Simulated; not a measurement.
# TaNaS2, ωPBEh: a self-consistent calculation at fixed positions

Program: an electronic-structure code (development build), plane waves with its own PAW datasets. The cell is a known structure type with other elements put in, then strained and with its atoms displaced. It was generated, and needn't be a real material.

## Input

Lengths are in Å, energies in eV and positions fractional. Keys for the starting density, mixing and convergence are left out.

```yaml
crystal:
  lattice:
    - [1.769833, 3.052303, -0.008243]
    - [-1.789535, 3.063678, -0.051477]
    - [-1.697473, 0.956831, 7.025885]
  atoms:
    - { symbol: Ta, position: [0.941819, 0.993823, 0.9926] }
    - { symbol: Na, position: [0.520655, 0.969776, 0.54959] }
    - { symbol: S, position: [0.228125, 0.548006, 0.80009] }
    - { symbol: S, position: [0.69126, 0.618027, 0.174143] }
kpoints:
  mp_grid: { grid: [4, 4, 2], shift: [0, 0, 0] }
magnetization:
  spin_polarized: false
scf:
  occupations: { method: fermi_dirac }
hamiltonian:
  pseudopotentials: { kind: paw }
  xc: wpbeh
basis:
  ecutwfc: 420
```

## Result

The hybrid ran on the mesh above. Its free energy and density were then corrected to a 6×6×3 mesh, by adding the change that a PBE run showed between the two meshes.

- Free energy: -13219.4430 eV per cell, -3304.8608 eV per atom (its zero depends on the PAW datasets)
- Valence electrons: 34
- k-points at the start of the run: 20
- Spin: not polarised

Electrons near each atom are the smooth valence density's integral over a sphere (radii in Å: Ta 1.40, Na 1.40, S 1.32). The spheres may overlap, only waves up to 11 Å⁻¹ are summed, and the values aren't ionic charges.

| Atom | Electrons |
|---|---|
| Ta 1 | 11.62 |
| Na 2 | 8.30 |
| S 3 | 5.76 |
| S 4 | 5.73 |

Long-wave Fourier components of the smooth valence density, as its integral over the cell times exp(-iG·r), in electrons:

| h k l | d, Å | Re | Im |
|---|---|---|---|
| 0 0 1 | 7.055 | 7.39 | 3.40 |
| 0 0 2 | 3.527 | 8.60 | -4.19 |
| 1 0 0 | 3.041 | -0.99 | 3.09 |
| 0 1 1 | 3.038 | -0.85 | 1.82 |
| 1 1 0 | 3.034 | -1.11 | 2.46 |
| 0 1 0 | 2.985 | 8.57 | 4.21 |
| 1 0 -1 | 2.938 | 7.66 | 2.38 |
| 1 1 1 | 2.922 | 7.26 | 2.12 |
| 1 1 -1 | 2.670 | 14.7 | 3.06 |
| 1 0 1 | 2.667 | 14.3 | 0.76 |
| 0 1 2 | 2.630 | 14.4 | -3.04 |
| 0 1 -1 | 2.530 | -1.91 | -1.71 |
| 1 0 -2 | 2.471 | -2.71 | -1.71 |
| 1 1 2 | 2.456 | -2.95 | 5.94 |

This state isn't known to be the ground state.
